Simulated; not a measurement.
# CoY, RPBE: a self-consistent calculation at fixed positions

Program: an electronic-structure code (development build), plane waves with its own PAW datasets. The cell is a known structure type with other elements put in, then strained and with its atoms displaced. It was generated, and needn't be a real material.

## Input

Lengths are in Å, energies in eV and positions fractional. Keys for the starting density, mixing and convergence are left out.

```yaml
crystal:
  lattice:
    - [3.432956, 0.078696, 0.015286]
    - [0.078696, 3.69098, -0.134638]
    - [0.015286, -0.134638, 3.643058]
  atoms:
    - { symbol: Co, position: [0.457129, 0.479455, 0.511192] }
    - { symbol: "Y", position: [0.073173, 0.998549, 0.985881] }
kpoints:
  mp_grid: { grid: [5, 5, 5], shift: [0.5, 0.5, 0.5] }
magnetization:
  spin_polarized: false
scf:
  occupations: { method: gaussian, width: 0.0373 }
  lower_state_search: "off"
hamiltonian:
  pseudopotentials: { kind: paw }
  xc: rpbe
basis:
  ecutwfc: 420
```

## Result

- Free energy: -8986.0916 eV per cell, -4493.0458 eV per atom (its zero depends on the PAW datasets)
- Energy extrapolated to zero smearing: -8986.0894 eV per cell
- Valence electrons: 28
- k-points at the start of the run: 63
- Spin: not polarised

Electrons near each atom are the smooth valence density's integral over a sphere (radii in Å: Co 1.39, Y 1.40). The spheres may overlap, only waves up to 11 Å⁻¹ are summed, and the values aren't ionic charges.

| Atom | Electrons |
|---|---|
| Co 1 | 16.29 |
| Y 2 | 8.86 |

Long-wave Fourier components of the smooth valence density, as its integral over the cell times exp(-iG·r), in electrons:

| h k l | d, Å | Re | Im |
|---|---|---|---|
| 0 1 0 | 3.681 | -7.29 | -1.73 |
| 0 0 1 | 3.636 | -7.42 | 1.55 |
| 1 0 0 | 3.430 | -7.57 | -6.31 |
| 0 1 -1 | 2.687 | 16.1 | 1.99 |
| 1 1 0 | 2.567 | 14.5 | 2.61 |
| 1 0 1 | 2.509 | 15.0 | 0.74 |
| 0 1 1 | 2.496 | 15.3 | 1.05 |
| 1 0 -1 | 2.481 | 14.1 | 1.65 |
| 1 -1 0 | 2.455 | 14.7 | -0.25 |
| 1 1 -1 | 2.141 | -6.14 | -6.26 |
| 1 -1 1 | 2.091 | -6.95 | -1.87 |
| 1 1 1 | 2.056 | -6.37 | -4.22 |
| 1 -1 -1 | 1.983 | -6.84 | -3.48 |
| 0 2 0 | 1.840 | 10.9 | 2.31 |

This state isn't known to be the ground state.
